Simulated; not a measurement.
# O9P3AuNi, PBE: a self-consistent calculation at fixed positions

Program: an electronic-structure code (development build), plane waves with its own PAW datasets. The cell is a crystal's, with a point defect. It was generated, and needn't be a real material.

## Input

Lengths are in Å, energies in eV and positions fractional. Keys for the starting density, mixing and convergence are left out.

```yaml
crystal:
  lattice:
    - [4.987053, 2.84773, 2.214839]
    - [-4.969015, 2.728892, 2.324624]
    - [-0.093897, -5.556842, 2.244941]
  atoms:
    - { symbol: O, position: [0.635767, 0.902274, 0.935616], spin: 0.0 }
    - { symbol: O, position: [0.944675, 0.647033, 0.92664], spin: 0.0 }
    - { symbol: O, position: [0.91176, 0.940331, 0.632749], spin: 0.0 }
    - { symbol: P, position: [0.46843, 0.045281, 0.908689], spin: 0.0 }
    - { symbol: P, position: [0.884127, 0.489073, 0.035308], spin: 0.0 }
    - { symbol: P, position: [0.040664, 0.883917, 0.484241], spin: 0.0 }
    - { symbol: O, position: [0.284241, 0.867845, 0.61261], spin: 0.0 }
    - { symbol: O, position: [0.626766, 0.293159, 0.88313], spin: 0.0 }
    - { symbol: O, position: [0.867785, 0.628495, 0.276711], spin: 0.0 }
    - { symbol: Au, position: [0.490129, 0.494051, 0.481294], spin: 0.0 }
    - { symbol: O, position: [0.352576, 0.091909, 0.052117], spin: 0.0 }
    - { symbol: O, position: [0.074504, 0.371095, 0.098298], spin: 0.0 }
    - { symbol: O, position: [0.107704, 0.065729, 0.354054], spin: 0.0 }
    - { symbol: Ni, position: [0.986728, 0.993654, 0.990573], spin: 2.0 }
kpoints:
  mp_grid: { grid: [4, 4, 4], shift: [0.0, 0.0, 0.0] }
magnetization:
  spin_polarized: true
scf:
  occupations: { method: fermi_dirac }
hamiltonian:
  pseudopotentials: { kind: paw }
  xc: pbe
total_charge: -2
basis:
  ecutwfc: 420
```

## Result

- Free energy: -26342.4176 eV per cell, -1881.6013 eV per atom (its zero depends on the PAW datasets)
- Energy extrapolated to zero smearing: -26342.3533 eV per cell
- Valence electrons: 108
- k-points at the start of the run: 36
- Spin: collinear
- Total spin moment of the cell: about 1.7 μB

Electrons near each atom are the smooth valence density's integral over a sphere (radii in Å: O 0.95, P 1.39, Au 1.40, Ni 1.38). The spheres may overlap, only waves up to 11 Å⁻¹ are summed, and the values aren't ionic charges. The spin moments are the program's own, from other spheres that don't overlap.

| Atom | Electrons | Spin moment, μB |
|---|---|---|
| O 1 | 5.91 | 0.03 |
| O 2 | 6.22 | 0.03 |
| O 3 | 6.07 | 0.03 |
| P 4 | 10.61 | 0.00 |
| P 5 | 11.61 | 0.00 |
| P 6 | 11.01 | 0.00 |
| O 7 | 6.13 | 0.00 |
| O 8 | 6.20 | 0.00 |
| O 9 | 6.23 | 0.00 |
| Au 10 | 17.90 | 0.02 |
| O 11 | 6.20 | 0.02 |
| O 12 | 5.88 | 0.04 |
| O 13 | 5.93 | 0.04 |
| Ni 14 | 18.20 | 1.37 |

Long-wave Fourier components of the smooth valence density, as its integral over the cell times exp(-iG·r), in electrons:

| h k l | d, Å | Re | Im |
|---|---|---|---|
| 0 1 0 | 5.349 | 12.8 | 4.21 |
| 1 0 0 | 5.294 | 13.2 | 2.28 |
| 0 0 1 | 5.247 | 14.3 | 0.94 |
| 1 -1 0 | 4.976 | 28.0 | -18.0 |
| 1 0 -1 | 4.907 | 27.2 | 17.6 |
| 0 1 -1 | 4.806 | 25.8 | -19.0 |
| 1 -1 -1 | 3.671 | -11.4 | 5.59 |
| 1 1 -1 | 3.563 | -13.1 | -5.01 |
| 1 -1 1 | 3.553 | -12.2 | -7.02 |
| 0 1 1 | 3.175 | 14.4 | 1.96 |
| 1 1 0 | 3.149 | 14.5 | 1.00 |
| 1 0 1 | 3.124 | 14.7 | 2.31 |
| 1 -2 0 | 2.949 | 6.75 | 1.06 |
| 2 -1 0 | 2.921 | 9.97 | 0.30 |

This state isn't known to be the ground state.
